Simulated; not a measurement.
# Lu7Te2Pd2, a composed functional: a self-consistent calculation at fixed positions

Program: an electronic-structure code (development build), plane waves with its own PAW datasets. The cell is strained, with displaced atoms. It was generated, and needn't be a real material.

## Input

Lengths are in Å, energies in eV and positions fractional. Keys for the starting density, mixing and convergence are left out.

```yaml
crystal:
  lattice:
    - [-1.905439, 7.626933, 4.522484]
    - [3.988508, 0.021734, 0.038081]
    - [1.990435, 7.900125, -4.926752]
  atoms:
    - { symbol: Lu, position: [0.004997, 0.995388, 0.998564] }
    - { symbol: Te, position: [0.279498, 0.791734, 0.72334] }
    - { symbol: Lu, position: [0.922792, 0.295541, 0.37236] }
    - { symbol: Lu, position: [0.619093, 0.249806, 0.084515] }
    - { symbol: Pd, position: [0.687608, 0.917391, 0.833802] }
    - { symbol: Pd, position: [0.178076, 0.973561, 0.28674] }
    - { symbol: Lu, position: [0.316203, 0.638932, 0.049953] }
    - { symbol: Lu, position: [0.940711, 0.595928, 0.695207] }
    - { symbol: Lu, position: [0.286267, 0.418619, 0.455837] }
    - { symbol: Lu, position: [0.542008, 0.416321, 0.717205] }
    - { symbol: Te, position: [0.663262, 0.643672, 0.334494] }
kpoints:
  mp_grid: { grid: [3, 5, 2], shift: [0.5, 0.5, 0.0] }
magnetization:
  spin_polarized: false
scf:
  occupations: { method: fermi_dirac }
  lower_state_search: "off"
hamiltonian:
  pseudopotentials: { kind: paw }
  xc: { exchange: { pbe: 0.13, rpbe: 0.87 }, correlation: pbe }
basis:
  ecutwfc: 420
```

## Result

- Free energy: -131144.9107 eV per cell, -11922.2646 eV per atom (its zero depends on the PAW datasets)
- Energy extrapolated to zero smearing: -131144.7731 eV per cell
- Valence electrons: 243
- k-points at the start of the run: 16
- Spin: not polarised

Electrons near each atom are the smooth valence density's integral over a sphere (radii in Å: Lu 1.40, Te 1.40, Pd 1.40). The spheres may overlap, only waves up to 11 Å⁻¹ are summed, and the values aren't ionic charges.

| Atom | Electrons |
|---|---|
| Lu 1 | 22.70 |
| Te 2 | 14.27 |
| Lu 3 | 22.78 |
| Lu 4 | 22.76 |
| Pd 5 | 17.39 |
| Pd 6 | 17.36 |
| Lu 7 | 22.88 |
| Lu 8 | 22.82 |
| Lu 9 | 22.81 |
| Lu 10 | 22.85 |
| Te 11 | 14.24 |

Long-wave Fourier components of the smooth valence density, as its integral over the cell times exp(-iG·r), in electrons:

| h k l | d, Å | Re | Im |
|---|---|---|---|
| 0 0 1 | 8.283 | 9.20 | 2.81 |
| 1 0 0 | 7.903 | 2.07 | -4.92 |
| 1 0 1 | 7.755 | -27.3 | -1.86 |
| 1 0 -1 | 4.738 | 1.69 | 20.2 |
| 1 0 2 | 4.643 | -2.57 | -2.75 |
| 2 0 1 | 4.441 | 1.12 | 0.20 |
| 0 0 2 | 4.141 | -8.20 | 6.11 |
| 2 0 0 | 3.952 | -1.73 | -4.81 |
| 2 0 2 | 3.877 | -8.26 | 1.44 |
| 0 1 1 | 3.873 | 13.6 | 2.11 |
| 1 -1 0 | 3.851 | 5.44 | -1.37 |
| 0 1 0 | 3.702 | -26.5 | -2.16 |
| 1 -1 -1 | 3.650 | -21.7 | 2.52 |
| 1 -1 1 | 3.353 | 9.33 | -4.88 |

This state isn't known to be the ground state.
